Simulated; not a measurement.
# Cl3Be2, PBE: a self-consistent calculation at fixed positions

Program: an electronic-structure code (development build), plane waves with its own PAW datasets. The cell is a crystal's, with a point defect. It was generated, and needn't be a real material.

## Input

Lengths are in Å, energies in eV and positions fractional. Keys for the starting density, mixing and convergence are left out.

```yaml
crystal:
  lattice:
    - [-0.020008, 0.006612, 5.260282]
    - [5.329625, -0.005999, -0.02023]
    - [2.669251, 4.941787, -2.634054]
  atoms:
    - { symbol: Cl, position: [0.160995, 0.02648, 0.272748] }
    - { symbol: Cl, position: [0.426084, 0.30092, 0.801611] }
    - { symbol: Cl, position: [0.639171, 0.686607, 0.270767] }
    - { symbol: Be, position: [0.284287, 0.001305, 0.004137] }
    - { symbol: Be, position: [0.744103, 0.052038, 0.968423] }
kpoints:
  mp_grid: { grid: [4, 4, 4], shift: [0.5, 0.0, 0.0] }
magnetization:
  spin_polarized: false
scf:
  occupations: { method: fermi_dirac }
  lower_state_search: "off"
hamiltonian:
  pseudopotentials: { kind: paw }
  xc: pbe
basis:
  ecutwfc: 420
```

## Result

- Free energy: -3427.0410 eV per cell, -685.4082 eV per atom (its zero depends on the PAW datasets)
- Energy extrapolated to zero smearing: -3426.9866 eV per cell
- Valence electrons: 25
- k-points at the start of the run: 32
- Spin: not polarised

Electrons near each atom are the smooth valence density's integral over a sphere (radii in Å: Cl 1.28, Be 1.31). The spheres may overlap, only waves up to 11 Å⁻¹ are summed, and the values aren't ionic charges.

| Atom | Electrons |
|---|---|
| Cl 1 | 6.25 |
| Cl 2 | 6.44 |
| Cl 3 | 6.25 |
| Be 4 | 2.33 |
| Be 5 | 2.43 |

Long-wave Fourier components of the smooth valence density, as its integral over the cell times exp(-iG·r), in electrons:

| h k l | d, Å | Re | Im |
|---|---|---|---|
| 0 0 1 | 4.948 | 2.52 | -5.55 |
| 0 1 0 | 4.697 | 3.65 | -1.31 |
| 0 1 1 | 4.688 | 9.79 | -6.90 |
| 1 0 0 | 4.650 | -5.48 | -2.68 |
| 1 0 -1 | 4.640 | -3.22 | 3.13 |
| 1 -1 -1 | 3.758 | -1.26 | 3.49 |
| 1 1 0 | 3.730 | -0.93 | -3.68 |
| 1 -1 0 | 2.998 | 7.84 | -4.06 |
| 1 -1 -2 | 2.988 | -9.41 | 0.53 |
| 1 1 1 | 2.979 | -9.74 | 1.71 |
| 1 1 -1 | 2.978 | 9.48 | 2.06 |
| 0 1 -1 | 2.808 | -5.14 | 1.23 |
| 0 1 2 | 2.802 | 1.01 | -0.06 |
| 1 0 1 | 2.798 | -0.11 | -2.69 |

This state isn't known to be the ground state.
